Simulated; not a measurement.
# Ge2Cu2Na4O8, r2SCAN: a self-consistent calculation at fixed positions

Program: an electronic-structure code (development build), plane waves with its own PAW datasets. The cell is a known structure type with other elements put in, at an estimated volume. It was generated, and needn't be a real material.

## Input

Lengths are in Å, energies in eV and positions fractional. Keys for the starting density, mixing and convergence are left out.

```yaml
crystal:
  lattice:
    - [7.108892, 0.0, 0.0]
    - [0.0, 5.547092, 0.0]
    - [0.006102, 0.0, 5.294676]
  atoms:
    - { symbol: Ge, position: [0.2471, 0.68457, 0.0045] }
    - { symbol: Ge, position: [0.7471, 0.31543, 0.5045] }
    - { symbol: Cu, position: [0.0, 0.18611, 0.0] }
    - { symbol: Cu, position: [0.5, 0.81389, 0.5] }
    - { symbol: Na, position: [0.2504, 0.3202, 0.4891] }
    - { symbol: Na, position: [0.7504, 0.6798, 0.9891] }
    - { symbol: Na, position: [0.9953, 0.8197, 0.4915] }
    - { symbol: Na, position: [0.4953, 0.1803, 0.9915] }
    - { symbol: O, position: [0.222, 0.3841, 0.9235] }
    - { symbol: O, position: [0.722, 0.6159, 0.4235] }
    - { symbol: O, position: [0.2741, 0.7067, 0.33] }
    - { symbol: O, position: [0.7741, 0.2933, 0.83] }
    - { symbol: O, position: [0.0473, 0.8465, 0.9205] }
    - { symbol: O, position: [0.5473, 0.1535, 0.4205] }
    - { symbol: O, position: [0.4515, 0.7933, 0.8629] }
    - { symbol: O, position: [0.9515, 0.2067, 0.3629] }
kpoints:
  mp_grid: { grid: [3, 3, 4], shift: [0.5, 0.5, 0.5] }
magnetization:
  spin_polarized: false
scf:
  occupations: { method: fermi_dirac }
  lower_state_search: "off"
hamiltonian:
  pseudopotentials: { kind: paw }
  xc: r2scan
basis:
  ecutwfc: 500
```

## Result

- Free energy: -32375.0267 eV per cell, -2023.4392 eV per atom (its zero depends on the PAW datasets)
- Energy extrapolated to zero smearing: -32374.7945 eV per cell
- Valence electrons: 150
- k-points at the start of the run: 12
- Spin: not polarised

Electrons near each atom are the smooth valence density's integral over a sphere (radii in Å: Ge 1.40, Cu 1.40, Na 1.40, O 0.95). The spheres may overlap, only waves up to 11 Å⁻¹ are summed, and the values aren't ionic charges.

| Atom | Electrons |
|---|---|
| Ge 1 | 15.29 |
| Ge 2 | 15.29 |
| Cu 3 | 18.99 |
| Cu 4 | 18.99 |
| Na 5 | 8.41 |
| Na 6 | 8.41 |
| Na 7 | 8.49 |
| Na 8 | 8.49 |
| O 9 | 5.79 |
| O 10 | 5.79 |
| O 11 | 5.79 |
| O 12 | 5.79 |
| O 13 | 5.78 |
| O 14 | 5.78 |
| O 15 | 5.78 |
| O 16 | 5.78 |

Long-wave Fourier components of the smooth valence density, as its integral over the cell times exp(-iG·r), in electrons:

| h k l | d, Å | Re | Im |
|---|---|---|---|
| 0 1 0 | 5.547 | 1.80 | 0.00 |
| 1 1 0 | 4.373 | 15.3 | -20.3 |
| 1 -1 0 | 4.373 | -15.3 | 20.3 |
| 1 0 1 | 4.249 | 20.7 | -18.0 |
| 1 0 -1 | 4.244 | 24.9 | -15.3 |
| 0 1 1 | 3.830 | 0.67 | -6.63 |
| 0 1 -1 | 3.830 | -0.67 | -6.63 |
| 2 0 0 | 3.554 | 7.91 | -0.18 |
| 1 1 1 | 3.373 | 8.46 | 4.42 |
| 1 -1 1 | 3.373 | 8.46 | 4.42 |
| 1 1 -1 | 3.371 | 6.42 | 5.66 |
| 1 -1 -1 | 3.371 | 6.42 | 5.66 |
| 2 1 0 | 2.993 | 45.3 | 0.67 |
| 2 -1 0 | 2.993 | 45.3 | 0.67 |

This state isn't known to be the ground state.
